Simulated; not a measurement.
# Pd2, a composed functional +U: a self-consistent calculation at fixed positions

Program: an electronic-structure code (development build), plane waves with its own PAW datasets. The cell is a crystal's, with a point defect. It was generated, and needn't be a real material.

## Input

Lengths are in Å, energies in eV and positions fractional. Keys for the starting density, mixing and convergence are left out.

```yaml
crystal:
  lattice:
    - [-0.063814, 4.108878, 0.122448]
    - [4.368067, -0.063814, -0.002523]
    - [2.155141, 1.876226, -4.919847]
  atoms:
    - { symbol: Pd, position: [0.744068, 0.252551, 0.51907] }
    - { symbol: Pd, position: [0.227184, 0.746671, 0.513978] }
kpoints:
  mp_grid: { grid: [5, 5, 4], shift: [0.0, 0.0, 0.0] }
magnetization:
  spin_polarized: false
scf:
  occupations: { method: fermi_dirac }
  lower_state_search: "off"
hamiltonian:
  pseudopotentials: { kind: paw }
  xc:
    exchange: { pbe: { weight: 1.0, kappa: 0.789, mu: 0.2045 } }
    correlation: pbe
  hubbard:
    projectors: all-electron-ortho-atomic
    sites: [{ species: Pd, l: d, u: 1.8, j: 0.46 }]
basis:
  ecutwfc: 420
```

## Result

- Free energy: -13917.7642 eV per cell, -6958.8821 eV per atom (its zero depends on the PAW datasets)
- Energy extrapolated to zero smearing: -13917.6897 eV per cell
- Valence electrons: 36
- k-points at the start of the run: 51
- Spin: not polarised

Electrons near each atom are the smooth valence density's integral over a sphere (radii in Å: Pd 1.40). The spheres may overlap, only waves up to 11 Å⁻¹ are summed, and the values aren't ionic charges.

| Atom | Electrons |
|---|---|
| Pd 1 | 16.88 |
| Pd 2 | 16.88 |

Eigenvalues of the Hubbard occupation matrices (for one spin):

- Pd 1 4d: 0.89 0.96 0.96 0.98 0.99
- Pd 2 4d: 0.89 0.96 0.96 0.98 0.99

Long-wave Fourier components of the smooth valence density, as its integral over the cell times exp(-iG·r), in electrons:

| h k l | d, Å | Re | Im |
|---|---|---|---|
| 0 0 1 | 4.973 | -30.2 | 3.15 |
| 0 1 0 | 3.998 | -0.53 | 0.00 |
| 0 1 1 | 3.998 | 0.96 | -0.10 |
| 1 0 0 | 3.874 | 1.47 | 0.13 |
| 1 0 1 | 3.716 | -1.87 | 0.03 |
| 1 -1 0 | 3.036 | -23.4 | -2.06 |
| 1 1 1 | 2.946 | -22.9 | 0.25 |
| 1 0 -1 | 2.656 | -0.78 | -0.15 |
| 1 -1 -1 | 2.643 | 20.6 | 3.99 |
| 0 1 -1 | 2.641 | 0.06 | 0.01 |
| 0 1 2 | 2.640 | -1.04 | 0.22 |
| 1 1 0 | 2.583 | 20.4 | 1.89 |
| 1 -1 1 | 2.542 | 20.2 | -0.32 |
| 1 0 2 | 2.507 | 1.69 | -0.20 |

This state isn't known to be the ground state.
